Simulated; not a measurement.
# Cs2H4Li, a composed functional: a self-consistent calculation at fixed positions

Program: an electronic-structure code (development build), plane waves with its own PAW datasets. The cell is a known structure type with other elements put in, at an estimated volume. It was generated, and needn't be a real material.

## Input

Lengths are in Å, energies in eV and positions fractional. Keys for the starting density, mixing and convergence are left out.

```yaml
crystal:
  lattice:
    - [0.0, 4.387348, 0.0]
    - [4.387348, 0.0, 0.0]
    - [2.193674, 2.193674, -7.23294]
  atoms:
    - { symbol: Cs, position: [0.3496, 0.3496, 0.3008] }
    - { symbol: Cs, position: [0.6504, 0.6504, 0.6992] }
    - { symbol: H, position: [0.1548, 0.1548, 0.6904] }
    - { symbol: H, position: [0.8452, 0.8452, 0.3096] }
    - { symbol: Li, position: [0.0, 0.0, 0.0] }
    - { symbol: H, position: [0.5, 0.0, 0.0] }
    - { symbol: H, position: [0.0, 0.5, 0.0] }
kpoints:
  mp_grid: { grid: [4, 4, 3], shift: [0.0, 0.0, 0.0] }
magnetization:
  spin_polarized: false
scf:
  occupations: { method: fermi_dirac }
  lower_state_search: "off"
hamiltonian:
  pseudopotentials: { kind: paw }
  xc: { exchange: { rpbe: 0.72, b88: 0.28 }, correlation: pbe }
total_charge: 1
basis:
  ecutwfc: 420
```

## Result

- Free energy: -11639.0001 eV per cell, -1662.7143 eV per atom (its zero depends on the PAW datasets)
- Energy extrapolated to zero smearing: -11638.9159 eV per cell
- Valence electrons: 24
- k-points at the start of the run: 17
- Spin: not polarised

Electrons near each atom are the smooth valence density's integral over a sphere (radii in Å: Cs 1.40, H 0.66, Li 1.40). The spheres may overlap, only waves up to 11 Å⁻¹ are summed, and the values aren't ionic charges.

| Atom | Electrons |
|---|---|
| Cs 1 | 6.66 |
| Cs 2 | 6.66 |
| H 3 | 0.53 |
| H 4 | 0.53 |
| Li 5 | 2.44 |
| H 6 | 0.53 |
| H 7 | 0.53 |

Long-wave Fourier components of the smooth valence density, as its integral over the cell times exp(-iG·r), in electrons:

| h k l | d, Å | Re | Im |
|---|---|---|---|
| 0 0 1 | 7.233 | -0.63 | 0.00 |
| 0 1 0 | 4.199 | -2.66 | 0.00 |
| 0 1 1 | 4.199 | -2.66 | 0.00 |
| 1 0 0 | 4.199 | -2.66 | 0.00 |
| 1 0 1 | 4.199 | -2.66 | 0.00 |
| 0 0 2 | 3.616 | -4.27 | 0.00 |
| 0 1 -1 | 3.245 | 7.06 | 0.00 |
| 1 0 -1 | 3.245 | 7.06 | 0.00 |
| 0 1 2 | 3.245 | 7.06 | 0.00 |
| 1 0 2 | 3.245 | 7.06 | 0.00 |
| 1 1 1 | 3.102 | 8.33 | 0.00 |
| 1 -1 0 | 3.102 | 8.33 | 0.00 |
| 1 1 0 | 2.851 | -1.75 | 0.00 |
| 1 1 2 | 2.851 | -1.75 | 0.00 |

This state isn't known to be the ground state.
